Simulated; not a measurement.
# Li4Zn4P4, a composed functional: a self-consistent calculation at fixed positions

Program: an electronic-structure code (development build), plane waves with its own PAW datasets. The cell is strained, with displaced atoms. It was generated, and needn't be a real material.

## Input

Lengths are in Å, energies in eV and positions fractional. Keys for the starting density, mixing and convergence are left out.

```yaml
crystal:
  lattice:
    - [-2.947239, 5.830418, 2.844629]
    - [2.973525, -2.911226, 5.707579]
    - [2.928142, 2.897697, 0.015927]
  atoms:
    - { symbol: Li, position: [0.373307, 0.567152, 0.298573] }
    - { symbol: Li, position: [0.370102, 0.052426, 0.836336] }
    - { symbol: Li, position: [0.863943, 0.313394, 0.045622] }
    - { symbol: Li, position: [0.870011, 0.812691, 0.547823] }
    - { symbol: Zn, position: [0.129462, 0.175844, 0.440431] }
    - { symbol: Zn, position: [0.138684, 0.689778, 0.9266] }
    - { symbol: Zn, position: [0.623257, 0.934521, 0.196484] }
    - { symbol: Zn, position: [0.624543, 0.442693, 0.672562] }
    - { symbol: P, position: [0.000198, 0.009023, 0.999552] }
    - { symbol: P, position: [0.002009, 0.491973, 0.508991] }
    - { symbol: P, position: [0.501892, 0.74901, 0.747811] }
    - { symbol: P, position: [0.51132, 0.255629, 0.250346] }
kpoints:
  mp_grid: { grid: [3, 3, 5], shift: [0.5, 0.0, 0.0] }
magnetization:
  spin_polarized: false
scf:
  occupations: { method: fermi_dirac, width: 0.0371 }
  lower_state_search: "off"
hamiltonian:
  pseudopotentials: { kind: paw }
  xc: { exchange: pbe, correlation: lyp }
basis:
  ecutwfc: 420
```

## Result

- Free energy: -17129.4290 eV per cell, -1427.4524 eV per atom (its zero depends on the PAW datasets)
- Energy extrapolated to zero smearing: -17129.4290 eV per cell
- Valence electrons: 80
- k-points at the start of the run: 23
- Spin: not polarised

Electrons near each atom are the smooth valence density's integral over a sphere (radii in Å: Li 1.40, Zn 1.40, P 1.39). The spheres may overlap, only waves up to 11 Å⁻¹ are summed, and the values aren't ionic charges.

| Atom | Electrons |
|---|---|
| Li 1 | 2.91 |
| Li 2 | 2.89 |
| Li 3 | 2.99 |
| Li 4 | 2.87 |
| Zn 5 | 11.31 |
| Zn 6 | 11.27 |
| Zn 7 | 11.30 |
| Zn 8 | 11.32 |
| P 9 | 4.65 |
| P 10 | 4.62 |
| P 11 | 4.70 |
| P 12 | 4.65 |

Long-wave Fourier components of the smooth valence density, as the integral over the cell of the density times exp(-iG·r), in electrons:

| h k l | d, Å | Re | Im |
|---|---|---|---|
| 0 1 0 | 6.920 | 0.54 | 0.68 |
| 1 0 0 | 6.695 | -1.08 | -0.57 |
| 1 -1 0 | 5.381 | 0.22 | 0.28 |
| 1 1 0 | 4.392 | 1.58 | -1.64 |
| 0 0 1 | 3.941 | -1.20 | 0.18 |
| 1 0 1 | 3.933 | 1.12 | -0.10 |
| 0 1 1 | 3.533 | -0.23 | -0.99 |
| 1 -1 1 | 3.492 | -1.76 | 0.61 |
| 0 2 0 | 3.460 | 1.05 | -0.63 |
| 1 -2 0 | 3.361 | 11.1 | 27.6 |
| 1 1 1 | 3.351 | 9.57 | 27.4 |
| 2 0 0 | 3.348 | 6.83 | -28.1 |
| 0 1 -1 | 3.326 | 9.24 | 27.7 |
| 2 -1 0 | 3.283 | 0.18 | 0.48 |

This state isn't known to be the ground state.
